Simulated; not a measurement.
# As2YbMn2, a composed functional: a self-consistent calculation at fixed positions

Program: an electronic-structure code (development build), plane waves with its own PAW datasets. The cell is a known structure type with other elements put in, at an estimated volume. It was generated, and needn't be a real material.

## Input

Lengths are in Å, energies in eV and positions fractional. Keys for the starting density, mixing and convergence are left out.

```yaml
crystal:
  lattice:
    - [2.086738, 3.614335, 0.0]
    - [-2.086738, 3.614335, 0.0]
    - [0.0, 0.0, 7.033674]
  atoms:
    - { symbol: As, position: [0.3333, 0.3334, 0.26] }
    - { symbol: As, position: [0.6667, 0.6666, 0.74] }
    - { symbol: Yb, position: [0.0, 0.0, 0.0] }
    - { symbol: Mn, position: [0.3333, 0.3334, 0.62] }
    - { symbol: Mn, position: [0.6667, 0.6666, 0.38] }
kpoints:
  mp_grid: { grid: [3, 3, 2], shift: [0, 0, 0] }
magnetization:
  spin_polarized: false
scf:
  occupations: { method: fermi_dirac, width: 0.0135 }
hamiltonian:
  pseudopotentials: { kind: paw }
  xc: { preset: r2scan0, exx: 0.376 }
basis:
  ecutwfc: 500
```

## Result

The hybrid ran on the mesh above. Its free energy and density were then corrected to a 5×5×3 mesh, by adding the change that an r2SCAN run showed between the two meshes.

- Free energy: -31324.2492 eV per cell, -6264.8498 eV per atom (its zero depends on the PAW datasets)
- Valence electrons: 84
- k-points at the start of the run: 8
- Spin: not polarised

Electrons near each atom are the smooth valence density's integral over a sphere (radii in Å: As 1.40, Yb 1.40, Mn 1.40). The spheres may overlap, only waves up to 11 Å⁻¹ are summed, and the values aren't ionic charges.

| Atom | Electrons |
|---|---|
| As 1 | 14.30 |
| As 2 | 14.30 |
| Yb 3 | 22.07 |
| Mn 4 | 14.30 |
| Mn 5 | 14.30 |

Long-wave Fourier components of the smooth valence density, as its integral over the cell times exp(-iG·r), in electrons:

| h k l | d, Å | Re | Im |
|---|---|---|---|
| 0 0 1 | 7.034 | 0.09 | 0.00 |
| 0 1 0 | 3.614 | -4.60 | 0.00 |
| 1 0 0 | 3.614 | -4.58 | 0.00 |
| 1 1 0 | 3.614 | -4.58 | 0.00 |
| 0 0 2 | 3.517 | -2.99 | 0.00 |
| 0 1 1 | 3.215 | 20.4 | 0.00 |
| 0 1 -1 | 3.215 | 31.2 | 0.00 |
| 1 0 1 | 3.215 | 20.4 | 0.00 |
| 1 0 -1 | 3.215 | 31.1 | 0.00 |
| 1 1 1 | 3.215 | 31.1 | 0.00 |
| 1 1 -1 | 3.215 | 20.4 | 0.00 |
| 0 1 2 | 2.521 | 9.05 | 0.00 |
| 0 1 -2 | 2.521 | 37.0 | 0.00 |
| 1 0 2 | 2.521 | 9.03 | 0.00 |

This state isn't known to be the ground state.
